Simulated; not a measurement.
# N6Ba2Cr2, PBE: a self-consistent calculation at fixed positions

Program: an electronic-structure code (development build), plane waves with its own PAW datasets. The cell is a known structure type with other elements put in, then strained and with its atoms displaced. It was generated, and needn't be a real material.

## Input

Lengths are in Å, energies in eV and positions fractional. Keys for the starting density, mixing and convergence are left out.

```yaml
crystal:
  lattice:
    - [2.747289, 4.777747, 0.016806]
    - [-2.866066, 4.846323, -0.042042]
    - [0.050742, -0.012563, 4.708478]
  atoms:
    - { symbol: "N", position: [0.837515, 0.83161, 0.247602] }
    - { symbol: "N", position: [0.174733, 0.66399, 0.759544] }
    - { symbol: "N", position: [0.347629, 0.800193, 0.238743] }
    - { symbol: "N", position: [0.160502, 0.169915, 0.762278] }
    - { symbol: "N", position: [0.82685, 0.342372, 0.242367] }
    - { symbol: "N", position: [0.691286, 0.169785, 0.758192] }
    - { symbol: Ba, position: [0.289541, 0.366383, 0.226189] }
    - { symbol: Ba, position: [0.689748, 0.663391, 0.760746] }
    - { symbol: Cr, position: [0.03386, 0.011824, 0.998305] }
    - { symbol: Cr, position: [0.009111, 0.974043, 0.492846] }
kpoints:
  mp_grid: { grid: [4, 4, 4], shift: [0.0, 0.0, 0.0] }
magnetization:
  spin_polarized: false
scf:
  occupations: { method: fermi_dirac, width: 0.0117 }
  lower_state_search: "off"
hamiltonian:
  pseudopotentials: { kind: paw }
  xc: pbe
basis:
  ecutwfc: 420
```

## Result

- Free energy: -20957.1265 eV per cell, -2095.7126 eV per atom (its zero depends on the PAW datasets)
- Energy extrapolated to zero smearing: -20957.1248 eV per cell
- Valence electrons: 78
- k-points at the start of the run: 36
- Spin: not polarised

Electrons near each atom are the smooth valence density's integral over a sphere (radii in Å: N 1.02, Ba 1.40, Cr 1.40). The spheres may overlap, only waves up to 11 Å⁻¹ are summed, and the values aren't ionic charges.

| Atom | Electrons |
|---|---|
| N 1 | 4.68 |
| N 2 | 4.69 |
| N 3 | 4.70 |
| N 4 | 4.80 |
| N 5 | 4.63 |
| N 6 | 4.64 |
| Ba 7 | 7.52 |
| Ba 8 | 7.50 |
| Cr 9 | 14.96 |
| Cr 10 | 14.55 |

Long-wave Fourier components of the smooth valence density, as its integral over the cell times exp(-iG·r), in electrons:

| h k l | d, Å | Re | Im |
|---|---|---|---|
| 0 1 0 | 4.900 | 18.6 | 2.16 |
| 1 1 0 | 4.811 | 20.9 | -2.11 |
| 1 0 0 | 4.796 | 23.5 | -2.88 |
| 0 0 1 | 4.708 | 2.75 | -0.35 |
| 0 1 -1 | 3.431 | -0.53 | -3.72 |
| 1 0 1 | 3.386 | -1.91 | -2.26 |
| 1 1 -1 | 3.373 | -1.77 | -3.61 |
| 0 1 1 | 3.360 | 0.02 | -1.68 |
| 1 1 1 | 3.357 | 0.61 | -4.07 |
| 1 0 -1 | 3.334 | 1.16 | -2.07 |
| 1 2 0 | 2.814 | 16.3 | -0.79 |
| 1 -1 0 | 2.806 | 17.0 | -0.94 |
| 2 1 0 | 2.756 | 15.9 | -2.91 |
| 0 2 0 | 2.450 | 5.22 | 1.03 |

This state isn't known to be the ground state.
